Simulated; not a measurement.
# SeSn2O2H5, PBEsol: a self-consistent calculation at fixed positions

Program: an electronic-structure code (development build), plane waves with its own PAW datasets. The cell is a known structure type with other elements put in, at an estimated volume, with no exact symmetry. It was generated, and needn't be a real material.

## Input

Lengths are in Å, energies in eV and positions fractional. Keys for the starting density, mixing and convergence are left out.

```yaml
crystal:
  lattice:
    - [0.813495, 3.666602, 3.050691]
    - [2.709362, -3.861135, 3.050691]
    - [3.589813, 3.861135, -3.050691]
  atoms:
    - { symbol: Se, position: [0.46058, 0.03012, 0.93218] }
    - { symbol: Sn, position: [0.8936, 0.763, 0.4234] }
    - { symbol: Sn, position: [0.626, 0.7185, 0.6915] }
    - { symbol: O, position: [0.9151, 0.542, 0.1589] }
    - { symbol: O, position: [0.0706, 0.0166, 0.4888] }
    - { symbol: H, position: [0.4185, 0.5573, 0.6028] }
    - { symbol: H, position: [0.7614, 0.6112, 0.7954] }
    - { symbol: H, position: [0.3153, 0.9934, 0.1269] }
    - { symbol: H, position: [0.2916, 0.1134, 0.845] }
    - { symbol: H, position: [0.6601, 0.1995, 0.9914] }
kpoints:
  mp_grid: { grid: [4, 4, 4], shift: [0.0, 0.5, 0.0] }
magnetization:
  spin_polarized: false
scf:
  occupations: { method: fermi_dirac, width: 0.0766 }
  lower_state_search: "off"
hamiltonian:
  pseudopotentials: { kind: paw }
  xc: pbesol
basis:
  ecutwfc: 420
```

## Result

- Free energy: -18485.7595 eV per cell, -1848.5759 eV per atom (its zero depends on the PAW datasets)
- Energy extrapolated to zero smearing: -18485.7219 eV per cell
- Valence electrons: 61
- k-points at the start of the run: 32
- Spin: not polarised

Electrons near each atom are the smooth valence density's integral over a sphere (radii in Å: Se 1.40, Sn 1.40, O 0.95, H 0.66). The spheres may overlap, only waves up to 11 Å⁻¹ are summed, and the values aren't ionic charges.

| Atom | Electrons |
|---|---|
| Se 1 | 17.26 |
| Sn 2 | 16.26 |
| Sn 3 | 15.38 |
| O 4 | 6.02 |
| O 5 | 6.02 |
| H 6 | 0.90 |
| H 7 | 0.89 |
| H 8 | 0.85 |
| H 9 | 0.84 |
| H 10 | 0.84 |

Long-wave Fourier components of the smooth valence density, as its integral over the cell times exp(-iG·r), in electrons:

| h k l | d, Å | Re | Im |
|---|---|---|---|
| 0 0 1 | 5.348 | -2.84 | 7.58 |
| 0 1 0 | 5.088 | 12.4 | 20.0 |
| 0 1 -1 | 4.815 | 8.11 | -21.4 |
| 1 0 0 | 4.667 | -3.82 | 11.2 |
| 1 0 1 | 4.045 | -18.7 | -26.5 |
| 1 -1 1 | 3.762 | -35.6 | 1.54 |
| 1 1 0 | 3.468 | -22.8 | -5.77 |
| 1 -1 0 | 3.412 | 4.67 | -12.9 |
| 1 0 -1 | 3.152 | -15.0 | 11.3 |
| 0 1 1 | 3.100 | 1.61 | -6.76 |
| 1 1 -1 | 3.051 | -20.0 | 0.94 |
| 0 1 -2 | 2.916 | 12.9 | -18.4 |
| 1 -1 2 | 2.825 | 5.49 | -12.5 |
| 0 2 -1 | 2.789 | 11.3 | -1.62 |

This state isn't known to be the ground state.
